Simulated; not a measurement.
# Ga3Ir3Co3, PBEsol: a self-consistent calculation at fixed positions

Program: an electronic-structure code (development build), plane waves with its own PAW datasets. The cell is a known structure type with other elements put in, then strained and with its atoms displaced. It was generated, and needn't be a real material.

## Input

Lengths are in Å, energies in eV and positions fractional. Keys for the starting density, mixing and convergence are left out.

```yaml
crystal:
  lattice:
    - [6.530191, 0.015073, 0.009923]
    - [-3.252041, 5.733656, 0.068504]
    - [0.005999, 0.051287, 3.968164]
  atoms:
    - { symbol: Ga, position: [0.337112, 0.712832, 0.499611] }
    - { symbol: Ga, position: [0.672931, 0.337386, 0.490996] }
    - { symbol: Ga, position: [0.997634, 0.971091, 0.037097] }
    - { symbol: Ir, position: [0.214015, 0.971093, 0.519788] }
    - { symbol: Ir, position: [0.760313, 0.772317, 0.485065] }
    - { symbol: Ir, position: [0.021568, 0.248191, 0.457932] }
    - { symbol: Co, position: [0.55371, 0.998729, 0.991967] }
    - { symbol: Co, position: [0.427057, 0.432459, 0.990511] }
    - { symbol: Co, position: [0.998849, 0.599491, 0.99266] }
kpoints:
  mp_grid: { grid: [3, 3, 5], shift: [0.0, 0.5, 0.5] }
magnetization:
  spin_polarized: false
scf:
  occupations: { method: fermi_dirac }
  lower_state_search: "off"
hamiltonian:
  pseudopotentials: { kind: paw }
  xc: pbesol
basis:
  ecutwfc: 420
```

## Result

- Free energy: -61900.0301 eV per cell, -6877.7811 eV per atom (its zero depends on the PAW datasets)
- Energy extrapolated to zero smearing: -61899.7257 eV per cell
- Valence electrons: 141
- k-points at the start of the run: 23
- Spin: not polarised

Electrons near each atom are the smooth valence density's integral over a sphere (radii in Å: Ga 1.40, Ir 1.40, Co 1.39). The spheres may overlap, only waves up to 11 Å⁻¹ are summed, and the values aren't ionic charges.

| Atom | Electrons |
|---|---|
| Ga 1 | 12.46 |
| Ga 2 | 11.97 |
| Ga 3 | 12.85 |
| Ir 4 | 16.20 |
| Ir 5 | 16.06 |
| Ir 6 | 15.82 |
| Co 7 | 16.15 |
| Co 8 | 16.00 |
| Co 9 | 16.19 |

Long-wave Fourier components of the smooth valence density, as its integral over the cell times exp(-iG·r), in electrons:

| h k l | d, Å | Re | Im |
|---|---|---|---|
| 0 1 0 | 5.740 | 7.97 | 8.78 |
| 1 0 0 | 5.687 | 5.74 | -2.71 |
| 1 -1 0 | 5.665 | 2.91 | -6.11 |
| 0 0 1 | 3.967 | -4.77 | -3.70 |
| 1 1 0 | 3.308 | 5.41 | 1.80 |
| 0 1 1 | 3.304 | -7.54 | -0.56 |
| 1 -2 0 | 3.295 | -3.89 | 4.35 |
| 1 0 1 | 3.277 | -3.19 | -5.62 |
| 1 -1 -1 | 3.265 | -5.23 | 0.26 |
| 2 -1 0 | 3.265 | 8.61 | -3.71 |
| 1 -1 1 | 3.234 | 1.79 | -6.91 |
| 1 0 -1 | 3.231 | -8.18 | 4.82 |
| 0 1 -1 | 3.225 | -3.13 | 2.01 |
| 0 2 0 | 2.870 | 10.8 | 10.7 |

This state isn't known to be the ground state.
